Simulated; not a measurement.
# Rb4Br4Mn2, r2SCAN: a self-consistent calculation at fixed positions

Program: an electronic-structure code (development build), plane waves with its own PAW datasets. The cell is a known structure type with other elements put in, then strained and with its atoms displaced. It was generated, and needn't be a real material.

## Input

Lengths are in Å, energies in eV and positions fractional. Keys for the starting density, mixing and convergence are left out.

```yaml
crystal:
  lattice:
    - [-0.118986, 0.00103, 6.862535]
    - [7.718006, 0.021574, -0.133067]
    - [3.938613, 7.08645, -3.496726]
  atoms:
    - { symbol: Rb, position: [0.14663, 0.169828, 0.321009] }
    - { symbol: Rb, position: [0.82855, 0.809956, 0.689908] }
    - { symbol: Rb, position: [0.351626, 0.498301, 0.722491] }
    - { symbol: Rb, position: [0.681138, 0.486814, 0.320338] }
    - { symbol: Br, position: [0.930052, 0.319604, 0.813577] }
    - { symbol: Br, position: [0.11377, 0.751105, 0.173873] }
    - { symbol: Br, position: [0.639474, 0.055683, 0.21922] }
    - { symbol: Br, position: [0.420061, 0.906021, 0.779544] }
    - { symbol: Mn, position: [0.268302, 0.955045, 0.037732] }
    - { symbol: Mn, position: [0.757741, 0.004281, 0.006147] }
kpoints:
  mp_grid: { grid: [3, 3, 3], shift: [0.5, 0.5, 0.0] }
magnetization:
  spin_polarized: false
scf:
  occupations: { method: cold, width: 0.1325 }
  lower_state_search: "off"
hamiltonian:
  pseudopotentials: { kind: paw }
  xc: r2scan
basis:
  ecutwfc: 500
```

## Result

- Free energy: -32091.8202 eV per cell, -3209.1820 eV per atom (its zero depends on the PAW datasets)
- Energy extrapolated to zero smearing: -32091.8120 eV per cell
- Valence electrons: 94
- k-points at the start of the run: 14
- Spin: not polarised

Electrons near each atom are the smooth valence density's integral over a sphere (radii in Å: Rb 1.40, Br 1.40, Mn 1.40). The spheres may overlap, only waves up to 11 Å⁻¹ are summed, and the values aren't ionic charges.

| Atom | Electrons |
|---|---|
| Rb 1 | 7.46 |
| Rb 2 | 7.46 |
| Rb 3 | 7.45 |
| Rb 4 | 7.45 |
| Br 5 | 6.08 |
| Br 6 | 6.43 |
| Br 7 | 6.14 |
| Br 8 | 6.10 |
| Mn 9 | 14.53 |
| Mn 10 | 14.13 |

Long-wave Fourier components of the smooth valence density, as its integral over the cell times exp(-iG·r), in electrons:

| h k l | d, Å | Re | Im |
|---|---|---|---|
| 0 0 1 | 7.076 | 24.5 | -2.77 |
| 0 1 1 | 6.790 | 22.9 | -3.24 |
| 0 1 0 | 6.758 | 26.8 | 5.07 |
| 1 0 0 | 6.174 | 0.36 | 1.75 |
| 1 0 -1 | 6.171 | 1.08 | 0.57 |
| 1 -1 -1 | 5.216 | -0.56 | 1.29 |
| 1 1 0 | 5.040 | 2.63 | -2.41 |
| 1 -1 -2 | 4.206 | -0.53 | -4.03 |
| 1 -1 0 | 4.192 | -2.43 | 2.47 |
| 1 1 1 | 4.113 | -0.84 | -1.95 |
| 1 1 -1 | 4.098 | 9.24 | 6.50 |
| 0 1 2 | 4.035 | 36.1 | -7.95 |
| 0 1 -1 | 4.014 | 30.4 | 10.5 |
| 1 0 1 | 3.888 | -0.64 | -2.84 |

This state isn't known to be the ground state.
